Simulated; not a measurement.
# Nb8H16, a composed functional: a self-consistent calculation at fixed positions

Program: an electronic-structure code (development build), plane waves with its own PAW datasets. The cell is a slab in vacuum. It was generated, and needn't be a real material.

## Input

Lengths are in Å, energies in eV and positions fractional. Keys for the starting density, mixing and convergence are left out.

```yaml
crystal:
  lattice:
    - [4.658727, 0.0, 0.0]
    - [0.021879, -3.30321, 0.0]
    - [0.0, 0.0, 28.54936998]
  atoms:
    - { symbol: Nb, position: [0.168312, 0.23309, 0.3008798] }
    - { symbol: Nb, position: [0.764746, 0.753275, 0.36318555] }
    - { symbol: Nb, position: [0.275393, 0.217299, 0.42467561] }
    - { symbol: Nb, position: [0.799197, 0.729318, 0.47021246] }
    - { symbol: Nb, position: [0.24288, 0.18901, 0.53572781] }
    - { symbol: Nb, position: [0.735541, 0.726736, 0.58876436] }
    - { symbol: Nb, position: [0.262361, 0.169898, 0.64732188] }
    - { symbol: Nb, position: [0.72386, 0.742643, 0.69759672] }
    - { symbol: H, position: [0.489617, 0.692946, 0.2990956] }
    - { symbol: H, position: [0.983798, 0.355748, 0.35881127] }
    - { symbol: H, position: [0.519172, 0.688592, 0.4210549] }
    - { symbol: H, position: [0.012157, 0.268061, 0.47594349] }
    - { symbol: H, position: [0.466401, 0.760423, 0.52250116] }
    - { symbol: H, position: [0.987992, 0.151316, 0.57914943] }
    - { symbol: H, position: [0.49158, 0.668052, 0.64092964] }
    - { symbol: H, position: [0.994764, 0.258067, 0.6978836] }
    - { symbol: H, position: [0.960041, 0.910051, 0.29772986] }
    - { symbol: H, position: [0.470283, 0.278767, 0.36154601] }
    - { symbol: H, position: [0.031123, 0.749626, 0.40767786] }
    - { symbol: H, position: [0.466155, 0.23093, 0.47656955] }
    - { symbol: H, position: [0.006186, 0.847568, 0.51994541] }
    - { symbol: H, position: [0.473575, 0.245101, 0.59721869] }
    - { symbol: H, position: [0.027767, 0.736045, 0.65225194] }
    - { symbol: H, position: [0.509183, 0.173452, 0.70227014] }
kpoints:
  mp_grid: { grid: [4, 5, 1], shift: [0.0, 0.5, 0.0] }
magnetization:
  spin_polarized: false
scf:
  occupations: { method: fermi_dirac }
  lower_state_search: "off"
hamiltonian:
  pseudopotentials: { kind: paw }
  xc: { exchange: { pbe: 0.86, b88: 0.14 }, correlation: pbe }
efield:
  axis: 3
  dipole_correction: true
  amplitude: 0.069
basis:
  ecutwfc: 420
```

## Result

- Free energy: -36684.9921 eV per cell, -1528.5413 eV per atom (its zero depends on the PAW datasets)
- Energy extrapolated to zero smearing: -36684.7955 eV per cell
- Valence electrons: 120
- k-points at the start of the run: 11
- Spin: not polarised

Electrons near each atom are the smooth valence density's integral over a sphere (radii in Å: Nb 1.40, H 0.66). The spheres may overlap, only waves up to 11 Å⁻¹ are summed, and the values aren't ionic charges.

| Atom | Electrons |
|---|---|
| Nb 1 | 11.43 |
| Nb 2 | 11.45 |
| Nb 3 | 11.50 |
| Nb 4 | 11.48 |
| Nb 5 | 11.64 |
| Nb 6 | 11.32 |
| Nb 7 | 11.54 |
| Nb 8 | 11.35 |
| H 9 | 0.61 |
| H 10 | 0.78 |
| H 11 | 0.75 |
| H 12 | 0.77 |
| H 13 | 0.71 |
| H 14 | 0.78 |
| H 15 | 0.76 |
| H 16 | 0.69 |
| H 17 | 0.89 |
| H 18 | 0.67 |
| H 19 | 0.76 |
| H 20 | 0.75 |
| H 21 | 0.82 |
| H 22 | 0.77 |
| H 23 | 0.74 |
| H 24 | 0.76 |

Long-wave Fourier components of the smooth valence density, as its integral over the cell times exp(-iG·r), in electrons:

| h k l | d, Å | Re | Im |
|---|---|---|---|
| 0 0 1 | 28.549 | -83.1 | 1.94 |
| 0 0 2 | 14.275 | 12.0 | -1.74 |
| 0 0 3 | 9.517 | 24.5 | -0.95 |
| 0 0 4 | 7.137 | -10.7 | 3.99 |
| 0 0 5 | 5.710 | -11.9 | -4.54 |
| 0 0 6 | 4.758 | 8.53 | 2.12 |
| 1 0 0 | 4.659 | 4.33 | 0.09 |
| 1 0 1 | 4.598 | -9.56 | -7.15 |
| 1 0 -1 | 4.598 | 4.82 | 8.04 |
| 1 0 2 | 4.429 | 0.17 | 4.32 |
| 1 0 -2 | 4.429 | -1.29 | -7.50 |
| 1 0 3 | 4.184 | 9.60 | 4.47 |
| 1 0 -3 | 4.184 | -9.78 | 0.61 |
| 0 0 7 | 4.079 | 9.39 | 0.56 |

This state isn't known to be the ground state.
